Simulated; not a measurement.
# Sc4Zn4Se4, PBE: a self-consistent calculation at fixed positions

Program: an electronic-structure code (development build), plane waves with its own PAW datasets. The cell is a known structure type with other elements put in, at an estimated volume. It was generated, and needn't be a real material.

## Input

Lengths are in Å, energies in eV and positions fractional. Keys for the starting density, mixing and convergence are left out.

```yaml
crystal:
  lattice:
    - [6.050893, 0.0, 0.0]
    - [0.0, 6.027472, 0.0]
    - [-1.035491, 0.0, 6.057885]
  atoms:
    - { symbol: Sc, position: [0.30785, 0.02654, 0.21255] }
    - { symbol: Sc, position: [0.69215, 0.52654, 0.28745] }
    - { symbol: Sc, position: [0.69215, 0.97346, 0.78745] }
    - { symbol: Sc, position: [0.30785, 0.47346, 0.71255] }
    - { symbol: Zn, position: [0.45597, 0.7531, 0.48786] }
    - { symbol: Zn, position: [0.54403, 0.2531, 0.01214] }
    - { symbol: Zn, position: [0.54403, 0.2469, 0.51214] }
    - { symbol: Zn, position: [0.45597, 0.7469, 0.98786] }
    - { symbol: Se, position: [0.05622, 0.32448, 0.34253] }
    - { symbol: Se, position: [0.94378, 0.82448, 0.15747] }
    - { symbol: Se, position: [0.94378, 0.67552, 0.65747] }
    - { symbol: Se, position: [0.05622, 0.17552, 0.84253] }
kpoints:
  mp_grid: { grid: [3, 3, 3], shift: [0.0, 0.5, 0.0] }
magnetization:
  spin_polarized: false
scf:
  occupations: { method: fermi_dirac, width: 0.0311 }
  lower_state_search: "off"
hamiltonian:
  pseudopotentials: { kind: paw }
  xc: pbe
basis:
  ecutwfc: 420
```

## Result

- Free energy: -43694.7959 eV per cell, -3641.2330 eV per atom (its zero depends on the PAW datasets)
- Energy extrapolated to zero smearing: -43694.7790 eV per cell
- Valence electrons: 156
- k-points at the start of the run: 10
- Spin: not polarised

Electrons near each atom are the smooth valence density's integral over a sphere (radii in Å: Sc 1.40, Zn 1.40, Se 1.40). The spheres may overlap, only waves up to 11 Å⁻¹ are summed, and the values aren't ionic charges.

| Atom | Electrons |
|---|---|
| Sc 1 | 10.07 |
| Sc 2 | 10.07 |
| Sc 3 | 10.07 |
| Sc 4 | 10.07 |
| Zn 5 | 11.56 |
| Zn 6 | 11.56 |
| Zn 7 | 11.56 |
| Zn 8 | 11.56 |
| Se 9 | 15.11 |
| Se 10 | 15.11 |
| Se 11 | 15.11 |
| Se 12 | 15.11 |

Long-wave Fourier components of the smooth valence density, as its integral over the cell times exp(-iG·r), in electrons:

| h k l | d, Å | Re | Im |
|---|---|---|---|
| 1 0 0 | 5.964 | -0.88 | 0.00 |
| 0 1 1 | 4.273 | 19.6 | 0.00 |
| 0 1 -1 | 4.273 | 19.6 | 0.00 |
| 1 1 0 | 4.240 | -10.3 | 0.00 |
| 1 -1 0 | 4.240 | 10.3 | 0.00 |
| 1 1 -1 | 3.687 | 29.7 | 0.00 |
| 1 -1 -1 | 3.687 | 29.7 | 0.00 |
| 1 1 1 | 3.293 | -9.34 | 0.00 |
| 1 -1 1 | 3.293 | -9.34 | 0.00 |
| 0 0 2 | 3.029 | -7.00 | 0.00 |
| 0 2 0 | 3.014 | -35.4 | 0.00 |
| 2 0 0 | 2.982 | 42.9 | 0.00 |
| 1 0 -2 | 2.905 | -43.7 | 0.00 |
| 0 1 2 | 2.706 | 26.8 | 0.00 |

This state isn't known to be the ground state.
